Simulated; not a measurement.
# Rh3GaTm, a composed functional: a self-consistent calculation at fixed positions

Program: an electronic-structure code (development build), plane waves with its own PAW datasets. The cell is a known structure type with other elements put in, at an estimated volume. It was generated, and needn't be a real material.

## Input

Lengths are in Å, energies in eV and positions fractional. Keys for the starting density, mixing and convergence are left out.

```yaml
crystal:
  lattice:
    - [4.31191, 0.0, 0.0]
    - [0.0, 4.31191, 0.0]
    - [0.0, 0.0, 4.31191]
  atoms:
    - { symbol: Rh, position: [0.0, 0.5, 0.5] }
    - { symbol: Rh, position: [0.5, 0.0, 0.5] }
    - { symbol: Rh, position: [0.5, 0.5, 0.0] }
    - { symbol: Ga, position: [0.5, 0.5, 0.5] }
    - { symbol: Tm, position: [0.0, 0.0, 0.0] }
kpoints:
  mp_grid: { grid: [4, 4, 4], shift: [0.5, 0.5, 0.5] }
magnetization:
  spin_polarized: false
scf:
  occupations: { method: fermi_dirac, width: 0.136 }
  lower_state_search: standard
hamiltonian:
  pseudopotentials: { kind: paw }
  xc: { exchange: r2scan, correlation: pbesol }
basis:
  ecutwfc: 500
```

## Result

- Free energy: -35998.1055 eV per cell, -7199.6211 eV per atom (its zero depends on the PAW datasets)
- Energy extrapolated to zero smearing: -35997.7720 eV per cell
- Valence electrons: 87
- k-points at the start of the run: 32 (the crystal's symmetry wasn't imposed)
- Spin: not polarised

Electrons near each atom are the smooth valence density's integral over a sphere (radii in Å: Rh 1.40, Ga 1.40, Tm 1.40). The spheres may overlap, only waves up to 11 Å⁻¹ are summed, and the values aren't ionic charges.

| Atom | Electrons |
|---|---|
| Rh 1 | 16.69 |
| Rh 2 | 16.69 |
| Rh 3 | 16.69 |
| Ga 4 | 14.47 |
| Tm 5 | 20.90 |

Long-wave Fourier components of the smooth valence density, as its integral over the cell times exp(-iG·r), in electrons:

| h k l | d, Å | Re | Im |
|---|---|---|---|
| 0 0 1 | 4.312 | -5.57 | 0.00 |
| 0 1 0 | 4.312 | -5.57 | 0.00 |
| 1 0 0 | 4.312 | -5.57 | 0.00 |
| 0 1 1 | 3.049 | 14.1 | 0.00 |
| 0 1 -1 | 3.049 | 14.1 | 0.00 |
| 1 0 1 | 3.049 | 14.1 | 0.00 |
| 1 0 -1 | 3.049 | 14.1 | 0.00 |
| 1 1 0 | 3.049 | 14.1 | 0.00 |
| 1 -1 0 | 3.049 | 14.1 | 0.00 |
| 1 1 1 | 2.490 | 32.7 | 0.00 |
| 1 1 -1 | 2.490 | 32.7 | 0.00 |
| 1 -1 1 | 2.490 | 32.7 | 0.00 |
| 1 -1 -1 | 2.490 | 32.7 | 0.00 |
| 0 0 2 | 2.156 | 42.2 | 0.00 |

This state isn't known to be the ground state.
